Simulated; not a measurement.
# W2Pb2O8, a composed functional: a self-consistent calculation at fixed positions

Program: an electronic-structure code (development build), plane waves with its own PAW datasets. The cell is a known structure type with other elements put in, then strained and with its atoms displaced. It was generated, and needn't be a real material. It carries a charge of +1 e.

## Input

Lengths are in Å, energies in eV and positions fractional. Keys for the starting density, mixing and convergence are left out.

```yaml
crystal:
  lattice:
    - [-0.057267, 6.485016, 0.14258]
    - [5.948141, -3.29674, -0.162206]
    - [2.18474, -0.131562, -4.842604]
  atoms:
    - { symbol: W, position: [0.164205, 0.982616, 0.763207] }
    - { symbol: W, position: [0.806367, 0.990238, 0.267757] }
    - { symbol: Pb, position: [0.486766, 0.481092, 0.994926] }
    - { symbol: Pb, position: [0.995256, 0.498153, 0.514139] }
    - { symbol: O, position: [0.198931, 0.188683, 0.964943] }
    - { symbol: O, position: [0.993622, 0.807892, 0.531021] }
    - { symbol: O, position: [0.794254, 0.798706, 0.033791] }
    - { symbol: O, position: [0.001153, 0.192789, 0.480655] }
    - { symbol: O, position: [0.494, 0.236313, 0.527401] }
    - { symbol: O, position: [0.242628, 0.7503, 0.986852] }
    - { symbol: O, position: [0.523277, 0.785314, 0.471781] }
    - { symbol: O, position: [0.747316, 0.231694, 0.041707] }
kpoints:
  mp_grid: { grid: [3, 4, 4], shift: [0.0, 0.0, 0.5] }
magnetization:
  spin_polarized: false
scf:
  occupations: { method: fermi_dirac, width: 0.051 }
  lower_state_search: "off"
hamiltonian:
  pseudopotentials: { kind: paw }
  xc:
    exchange: { pbe: { weight: 1.0, kappa: 0.864, mu: 0.1169 } }
    correlation: pbe
total_charge: 1
basis:
  ecutwfc: 420
```

## Result

- Free energy: -48398.2108 eV per cell, -4033.1842 eV per atom (its zero depends on the PAW datasets)
- Energy extrapolated to zero smearing: -48398.1994 eV per cell
- Valence electrons: 103
- k-points at the start of the run: 24
- Spin: not polarised

Electrons near each atom are the smooth valence density's integral over a sphere (radii in Å: W 1.40, Pb 1.40, O 0.95). The spheres may overlap, only waves up to 11 Å⁻¹ are summed, and the values aren't ionic charges.

| Atom | Electrons |
|---|---|
| W 1 | 12.68 |
| W 2 | 13.19 |
| Pb 3 | 11.92 |
| Pb 4 | 11.84 |
| O 5 | 5.67 |
| O 6 | 5.68 |
| O 7 | 5.58 |
| O 8 | 5.64 |
| O 9 | 5.47 |
| O 10 | 5.57 |
| O 11 | 5.70 |
| O 12 | 5.60 |

Long-wave Fourier components of the smooth valence density, as the integral over the cell of the density times exp(-iG·r), in electrons:

| h k l | d, Å | Re | Im |
|---|---|---|---|
| 1 0 0 | 5.551 | 12.9 | 1.16 |
| 1 -1 0 | 5.538 | 12.4 | -0.41 |
| 0 1 0 | 5.358 | 9.77 | 0.40 |
| 0 0 1 | 4.805 | -0.46 | 0.74 |
| 0 1 1 | 4.707 | -1.29 | -1.76 |
| 1 -1 -1 | 4.206 | -4.86 | -2.61 |
| 1 0 1 | 4.011 | 4.69 | -0.89 |
| 1 0 -1 | 3.345 | -31.2 | -5.25 |
| 1 -2 -1 | 3.274 | -28.0 | -0.32 |
| 2 -1 0 | 3.240 | -21.0 | -1.56 |
| 1 -1 1 | 3.239 | 30.0 | -0.86 |
| 1 1 1 | 3.184 | 28.1 | 2.06 |
| 1 1 0 | 3.132 | 8.89 | 3.10 |
| 1 -2 0 | 3.125 | 10.1 | 1.30 |

This state isn't known to be the ground state.
